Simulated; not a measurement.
# Li4Cl4O8, r2SCAN: a self-consistent calculation at fixed positions

Program: an electronic-structure code (development build), plane waves with its own PAW datasets. The cell is strained, with displaced atoms. It was generated, and needn't be a real material.

## Input

Lengths are in Å, energies in eV and positions fractional. Keys for the starting density, mixing and convergence are left out.

```yaml
crystal:
  lattice:
    - [4.800336, -0.051956, -0.054855]
    - [-0.051956, 4.803874, 0.028156]
    - [-0.119622, 0.0614, 10.056576]
  atoms:
    - { symbol: Li, position: [0.257737, 0.750427, 0.253075] }
    - { symbol: Li, position: [0.745294, 0.24926, 0.746758] }
    - { symbol: Li, position: [0.754566, 0.259167, 0.246289] }
    - { symbol: Li, position: [0.252546, 0.758019, 0.748126] }
    - { symbol: Cl, position: [0.756518, 0.754331, 0.067001] }
    - { symbol: Cl, position: [0.749024, 0.763001, 0.569996] }
    - { symbol: Cl, position: [0.241414, 0.253668, 0.430592] }
    - { symbol: Cl, position: [0.25005, 0.252495, 0.930068] }
    - { symbol: O, position: [0.557731, 0.547985, 0.156714] }
    - { symbol: O, position: [0.947539, 0.557701, 0.659477] }
    - { symbol: O, position: [0.940036, 0.948152, 0.152822] }
    - { symbol: O, position: [0.554703, 0.942817, 0.653765] }
    - { symbol: O, position: [0.046285, 0.44302, 0.341906] }
    - { symbol: O, position: [0.445444, 0.442199, 0.84322] }
    - { symbol: O, position: [0.45381, 0.063534, 0.342956] }
    - { symbol: O, position: [0.060284, 0.054212, 0.84565] }
kpoints:
  mp_grid: { grid: [4, 4, 2], shift: [0.5, 0.5, 0.0] }
magnetization:
  spin_polarized: false
scf:
  occupations: { method: fermi_dirac, width: 0.0831 }
  lower_state_search: "off"
hamiltonian:
  pseudopotentials: { kind: paw }
  xc: r2scan
basis:
  ecutwfc: 500
```

## Result

- Free energy: -9694.8461 eV per cell, -605.9279 eV per atom (its zero depends on the PAW datasets)
- Energy extrapolated to zero smearing: -9694.8461 eV per cell
- Valence electrons: 88
- k-points at the start of the run: 16
- Spin: not polarised

Electrons near each atom are the smooth valence density's integral over a sphere (radii in Å: Li 1.40, Cl 1.28, O 0.95). The spheres may overlap, only waves up to 11 Å⁻¹ are summed, and the values aren't ionic charges.

| Atom | Electrons |
|---|---|
| Li 1 | 3.33 |
| Li 2 | 3.44 |
| Li 3 | 3.72 |
| Li 4 | 3.52 |
| Cl 5 | 7.31 |
| Cl 6 | 7.23 |
| Cl 7 | 7.09 |
| Cl 8 | 7.46 |
| O 9 | 5.73 |
| O 10 | 5.73 |
| O 11 | 5.86 |
| O 12 | 5.84 |
| O 13 | 5.81 |
| O 14 | 5.82 |
| O 15 | 5.70 |
| O 16 | 5.84 |

Long-wave Fourier components of the smooth valence density, as its integral over the cell times exp(-iG·r), in electrons:

| h k l | d, Å | Re | Im |
|---|---|---|---|
| 0 0 1 | 10.054 | 0.23 | 0.12 |
| 0 0 2 | 5.027 | -12.4 | -0.15 |
| 0 1 0 | 4.803 | 0.23 | -0.60 |
| 1 0 0 | 4.798 | 0.20 | 0.58 |
| 1 0 -1 | 4.370 | -0.53 | 0.00 |
| 0 1 1 | 4.353 | -0.94 | 0.29 |
| 0 1 -1 | 4.314 | 0.54 | -0.58 |
| 1 0 1 | 4.292 | 0.99 | -0.21 |
| 1 0 -2 | 3.512 | -23.5 | -0.13 |
| 0 1 2 | 3.493 | 24.7 | -0.19 |
| 0 1 -2 | 3.453 | -22.7 | 0.88 |
| 1 0 2 | 3.432 | 23.8 | 0.02 |
| 1 -1 0 | 3.432 | 11.4 | 0.07 |
| 1 1 0 | 3.359 | -11.2 | 0.50 |

This state isn't known to be the ground state.
